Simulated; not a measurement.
# ReCoO3, HSE06: a self-consistent calculation at fixed positions

Program: an electronic-structure code (development build), plane waves with its own PAW datasets. The cell is a known structure type with other elements put in, at an estimated volume. It was generated, and needn't be a real material.

## Input

Lengths are in Å, energies in eV and positions fractional. Keys for the starting density, mixing and convergence are left out.

```yaml
crystal:
  lattice:
    - [3.45136007, 0.0, 0.0]
    - [0.0, 3.45136007, 0.0]
    - [0.0, 0.0, 3.61102936]
  atoms:
    - { symbol: Re, position: [0.0, 0.0, 0.0], spin: 2.0 }
    - { symbol: Co, position: [0.5, 0.5, 0.5325], spin: 3.0 }
    - { symbol: O, position: [0.5, 0.5, 0.096] }
    - { symbol: O, position: [0.5, 0.0, 0.596] }
    - { symbol: O, position: [0.0, 0.5, 0.596] }
kpoints:
  mp_grid: { grid: [5, 5, 5], shift: [0, 0, 0] }
magnetization:
  spin_polarized: true
scf:
  occupations: { method: fermi_dirac, width: 0.0189 }
hamiltonian:
  pseudopotentials: { kind: paw }
  xc: hse06
basis:
  ecutwfc: 420
```

## Result

- Free energy: -17685.5888 eV per cell, -3537.1178 eV per atom (its zero depends on the PAW datasets)
- Energy extrapolated to zero smearing: -17685.5879 eV per cell
- Valence electrons: 50
- k-points at the start of the run: 18
- Spin: collinear
- Total spin moment of the cell: about 4.0 μB

Electrons near each atom are the smooth valence density's integral over a sphere (radii in Å: Re 1.40, Co 1.39, O 0.95). The spheres may overlap, only waves up to 11 Å⁻¹ are summed, and the values aren't ionic charges. The spin moments are the program's own, from other spheres that don't overlap.

| Atom | Electrons | Spin moment, μB |
|---|---|---|
| Re 1 | 13.22 | 2.54 |
| Co 2 | 20.40 | 0.01 |
| O 3 | 5.95 | 0.03 |
| O 4 | 5.94 | 0.10 |
| O 5 | 5.94 | 0.10 |

Long-wave Fourier components of the smooth valence density, as its integral over the cell times exp(-iG·r), in electrons:

| h k l | d, Å | Re | Im |
|---|---|---|---|
| 0 0 1 | 3.611 | -7.69 | 5.54 |
| 0 1 0 | 3.451 | -8.81 | 0.00 |
| 1 0 0 | 3.451 | -8.81 | 0.00 |
| 0 1 1 | 2.495 | 14.4 | -0.01 |
| 0 1 -1 | 2.495 | 14.4 | 0.01 |
| 1 0 1 | 2.495 | 14.4 | -0.01 |
| 1 0 -1 | 2.495 | 14.4 | 0.01 |
| 1 1 0 | 2.441 | 13.6 | 0.00 |
| 1 -1 0 | 2.441 | 13.6 | 0.00 |
| 1 1 1 | 2.022 | 2.90 | -3.34 |
| 1 1 -1 | 2.022 | 2.90 | 3.34 |
| 1 -1 1 | 2.022 | 2.90 | -3.34 |
| 1 -1 -1 | 2.022 | 2.90 | 3.34 |
| 0 0 2 | 1.806 | 14.6 | -10.8 |

This state isn't known to be the ground state. A hybrid can settle in a wrong state on a partly filled d or f shell, so these values are doubtful.
